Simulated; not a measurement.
# Fe4H4O8, r2SCAN: a self-consistent calculation at fixed positions

Program: an electronic-structure code (development build), plane waves with its own PAW datasets. The cell matches entry 9002159 of the Crystallography Open Database, at 0.981 times its volume per atom.

## Input

Lengths are in Å, energies in eV and positions fractional. Keys for the starting density, mixing and convergence are left out.

```yaml
crystal:
  lattice:
    - [9.85452321, 0.0, 0.0]
    - [0.0, 2.995233, 0.0]
    - [0.0, 0.0, 4.55375164]
  atoms:
    - { symbol: Fe, position: [0.1459, 0.25, 0.9511] }
    - { symbol: Fe, position: [0.3541, 0.75, 0.4511] }
    - { symbol: Fe, position: [0.6459, 0.25, 0.5489] }
    - { symbol: Fe, position: [0.8541, 0.75, 0.0489] }
    - { symbol: H, position: [0.895, 0.25, 0.589] }
    - { symbol: H, position: [0.605, 0.75, 0.089] }
    - { symbol: H, position: [0.395, 0.25, 0.911] }
    - { symbol: H, position: [0.105, 0.75, 0.411] }
    - { symbol: O, position: [0.8006, 0.25, 0.286] }
    - { symbol: O, position: [0.6994, 0.75, 0.786] }
    - { symbol: O, position: [0.3006, 0.25, 0.214] }
    - { symbol: O, position: [0.1994, 0.75, 0.714] }
    - { symbol: O, position: [0.9501, 0.25, 0.791] }
    - { symbol: O, position: [0.5499, 0.75, 0.291] }
    - { symbol: O, position: [0.4501, 0.25, 0.709] }
    - { symbol: O, position: [0.0499, 0.75, 0.209] }
kpoints:
  mp_grid: { grid: [2, 6, 4], shift: [0.5, 0.5, 0.5] }
magnetization:
  spin_polarized: false
scf:
  occupations: { method: fermi_dirac, width: 0.0208 }
  lower_state_search: "off"
hamiltonian:
  pseudopotentials: { kind: paw }
  xc: r2scan
basis:
  ecutwfc: 500
```

## Result

- Free energy: -22551.6199 eV per cell, -1409.4762 eV per atom (its zero depends on the PAW datasets)
- Energy extrapolated to zero smearing: -22551.6119 eV per cell
- Valence electrons: 116
- k-points at the start of the run: 6
- Spin: not polarised

Electrons near each atom are the smooth valence density's integral over a sphere (radii in Å: Fe 1.40, H 0.66, O 0.95). The spheres may overlap, only waves up to 11 Å⁻¹ are summed, and the values aren't ionic charges.

| Atom | Electrons |
|---|---|
| Fe 1 | 16.15 |
| Fe 2 | 16.15 |
| Fe 3 | 16.15 |
| Fe 4 | 16.15 |
| H 5 | 0.83 |
| H 6 | 0.83 |
| H 7 | 0.83 |
| H 8 | 0.83 |
| O 9 | 5.69 |
| O 10 | 5.69 |
| O 11 | 5.69 |
| O 12 | 5.69 |
| O 13 | 5.78 |
| O 14 | 5.78 |
| O 15 | 5.78 |
| O 16 | 5.78 |

Long-wave Fourier components of the smooth valence density, as its integral over the cell times exp(-iG·r), in electrons:

| h k l | d, Å | Re | Im |
|---|---|---|---|
| 2 0 0 | 4.927 | -13.4 | 0.00 |
| 1 0 1 | 4.134 | 31.9 | 0.00 |
| 1 0 -1 | 4.134 | 31.9 | 0.00 |
| 2 0 1 | 3.344 | 12.9 | 0.00 |
| 2 0 -1 | 3.344 | -12.9 | 0.00 |
| 3 0 1 | 2.664 | -31.2 | 0.00 |
| 3 0 -1 | 2.664 | -31.2 | 0.00 |
| 2 1 0 | 2.559 | -19.3 | 0.00 |
| 2 -1 0 | 2.559 | 19.3 | 0.00 |
| 0 1 1 | 2.502 | 13.0 | 0.00 |
| 0 1 -1 | 2.502 | -13.0 | 0.00 |
| 4 0 0 | 2.464 | -26.7 | 0.00 |
| 1 1 1 | 2.425 | -32.7 | 0.00 |
| 1 1 -1 | 2.425 | -32.7 | 0.00 |

This state isn't known to be the ground state.
